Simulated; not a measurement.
# Co4Ir4, PBE with spin-orbit coupling: a self-consistent calculation at fixed positions

Program: an electronic-structure code (development build), plane waves with its own PAW datasets. The cell is a known structure type with other elements put in, at an estimated volume. It was generated, and needn't be a real material.

## Input

Lengths are in Å, energies in eV and positions fractional. Keys for the starting density, mixing and convergence are left out.

```yaml
crystal:
  lattice:
    - [4.495142, 0.0, 0.0]
    - [0.0, 5.969612, 0.0]
    - [0.0, 0.0, 3.457889]
  atoms:
    - { symbol: Co, position: [0.125, 0.18, 0.25] }
    - { symbol: Co, position: [0.875, 0.82, 0.75] }
    - { symbol: Co, position: [0.625, 0.32, 0.75] }
    - { symbol: Co, position: [0.375, 0.68, 0.25] }
    - { symbol: Ir, position: [0.64, 0.037, 0.25] }
    - { symbol: Ir, position: [0.36, 0.963, 0.75] }
    - { symbol: Ir, position: [0.14, 0.463, 0.75] }
    - { symbol: Ir, position: [0.86, 0.537, 0.25] }
kpoints:
  mp_grid: { grid: [4, 3, 5], shift: [0.0, 0.5, 0.0] }
magnetization:
  noncollinear: true
  spin_orbit: true
scf:
  occupations: { method: gaussian, width: 0.0568 }
hamiltonian:
  pseudopotentials: { kind: paw_fr }
  xc: pbe
basis:
  ecutwfc: 420
```

## Result

- Free energy: -68364.4606 eV per cell, -8545.5576 eV per atom (its zero depends on the PAW datasets)
- Energy extrapolated to zero smearing: -68364.4548 eV per cell
- Valence electrons: 136
- k-points at the start of the run: 18
- Spin: spinor wavefunctions, with every site's spin moment under 0.01 μB

Electrons near each atom are the smooth valence density's integral over a sphere (radii in Å: Co 1.39, Ir 1.40). The spheres may overlap, only waves up to 11 Å⁻¹ are summed, and the values aren't ionic charges.

| Atom | Electrons |
|---|---|
| Co 1 | 17.62 |
| Co 2 | 17.62 |
| Co 3 | 17.62 |
| Co 4 | 17.62 |
| Ir 5 | 17.20 |
| Ir 6 | 17.20 |
| Ir 7 | 17.20 |
| Ir 8 | 17.20 |

Long-wave Fourier components of the smooth valence density, as its integral over the cell times exp(-iG·r), in electrons:

| h k l | d, Å | Re | Im |
|---|---|---|---|
| 1 1 0 | 3.591 | -12.1 | 0.00 |
| 1 -1 0 | 3.591 | -12.1 | 0.00 |
| 0 2 0 | 2.985 | 3.12 | 0.00 |
| 1 0 1 | 2.741 | -6.25 | 0.00 |
| 1 0 -1 | 2.741 | 6.25 | 0.00 |
| 1 1 1 | 2.491 | -24.2 | 0.00 |
| 1 1 -1 | 2.491 | 24.2 | 0.00 |
| 1 -1 1 | 2.491 | 24.2 | 0.00 |
| 1 -1 -1 | 2.491 | -24.2 | 0.00 |
| 1 2 0 | 2.487 | -13.7 | 0.00 |
| 1 -2 0 | 2.487 | 13.7 | 0.00 |
| 0 2 1 | 2.260 | -44.9 | 0.00 |
| 0 2 -1 | 2.260 | 44.9 | 0.00 |
| 2 0 0 | 2.248 | -4.84 | 0.00 |

This state isn't known to be the ground state.
